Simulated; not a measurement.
# As4Lu5Pd4, r2SCAN: a self-consistent calculation at fixed positions

Program: an electronic-structure code (development build), plane waves with its own PAW datasets. The cell is a known structure type with other elements put in, then strained and with its atoms displaced. It was generated, and needn't be a real material.

## Input

Lengths are in Å, energies in eV and positions fractional. Keys for the starting density, mixing and convergence are left out.

```yaml
crystal:
  lattice:
    - [-0.047072, 0.008042, 4.029799]
    - [5.569895, -5.512477, 1.938885]
    - [5.712411, 5.607922, -2.06873]
  atoms:
    - { symbol: As, position: [0.23473, 0.819885, 0.313585] }
    - { symbol: As, position: [0.064148, 0.698273, 0.817456] }
    - { symbol: As, position: [0.721384, 0.193833, 0.68398] }
    - { symbol: As, position: [0.956162, 0.315029, 0.187993] }
    - { symbol: Lu, position: [0.378136, 0.935677, 0.700616] }
    - { symbol: Lu, position: [0.319372, 0.310094, 0.930816] }
    - { symbol: Lu, position: [0.61952, 0.07051, 0.308842] }
    - { symbol: Lu, position: [0.652025, 0.689629, 0.070208] }
    - { symbol: Pd, position: [0.127873, 0.289048, 0.50706] }
    - { symbol: Pd, position: [0.415424, 0.487979, 0.301191] }
    - { symbol: Pd, position: [0.89755, 0.696034, 0.494431] }
    - { symbol: Pd, position: [0.600072, 0.522592, 0.702756] }
    - { symbol: Lu, position: [0.003742, 0.00226, 0.995046] }
kpoints:
  mp_grid: { grid: [5, 3, 3], shift: [0.5, 0.0, 0.0] }
magnetization:
  spin_polarized: false
scf:
  occupations: { method: fermi_dirac, width: 0.0116 }
  lower_state_search: "off"
hamiltonian:
  pseudopotentials: { kind: paw }
  xc: r2scan
basis:
  ecutwfc: 500
```

## Result

- Free energy: -121132.5126 eV per cell, -9317.8856 eV per atom (its zero depends on the PAW datasets)
- Energy extrapolated to zero smearing: -121132.5107 eV per cell
- Valence electrons: 257
- k-points at the start of the run: 23
- Spin: not polarised

Electrons near each atom are the smooth valence density's integral over a sphere (radii in Å: As 1.40, Lu 1.40, Pd 1.40). The spheres may overlap, only waves up to 11 Å⁻¹ are summed, and the values aren't ionic charges.

| Atom | Electrons |
|---|---|
| As 1 | 14.33 |
| As 2 | 14.41 |
| As 3 | 14.40 |
| As 4 | 14.38 |
| Lu 5 | 22.91 |
| Lu 6 | 22.87 |
| Lu 7 | 22.89 |
| Lu 8 | 22.89 |
| Pd 9 | 17.38 |
| Pd 10 | 17.33 |
| Pd 11 | 17.30 |
| Pd 12 | 17.34 |
| Lu 13 | 23.10 |

Long-wave Fourier components of the smooth valence density, as its integral over the cell times exp(-iG·r), in electrons:

| h k l | d, Å | Re | Im |
|---|---|---|---|
| 0 0 1 | 7.990 | 6.22 | 1.07 |
| 0 1 0 | 7.854 | 6.34 | -0.55 |
| 0 1 1 | 5.639 | 2.94 | 2.91 |
| 0 1 -1 | 5.564 | 6.96 | -0.09 |
| 0 0 2 | 3.995 | -12.9 | 3.53 |
| 0 2 0 | 3.927 | -12.6 | -2.74 |
| 1 0 -1 | 3.822 | -5.04 | -1.04 |
| 1 0 0 | 3.793 | -9.80 | -4.47 |
| 1 1 -1 | 3.783 | 2.96 | -3.49 |
| 1 1 0 | 3.767 | -1.21 | -1.64 |
| 0 1 2 | 3.580 | 2.72 | 1.82 |
| 0 2 1 | 3.543 | -4.72 | 2.24 |
| 0 1 -2 | 3.541 | -9.27 | -4.34 |
| 0 2 -1 | 3.506 | 3.82 | 3.69 |

This state isn't known to be the ground state.
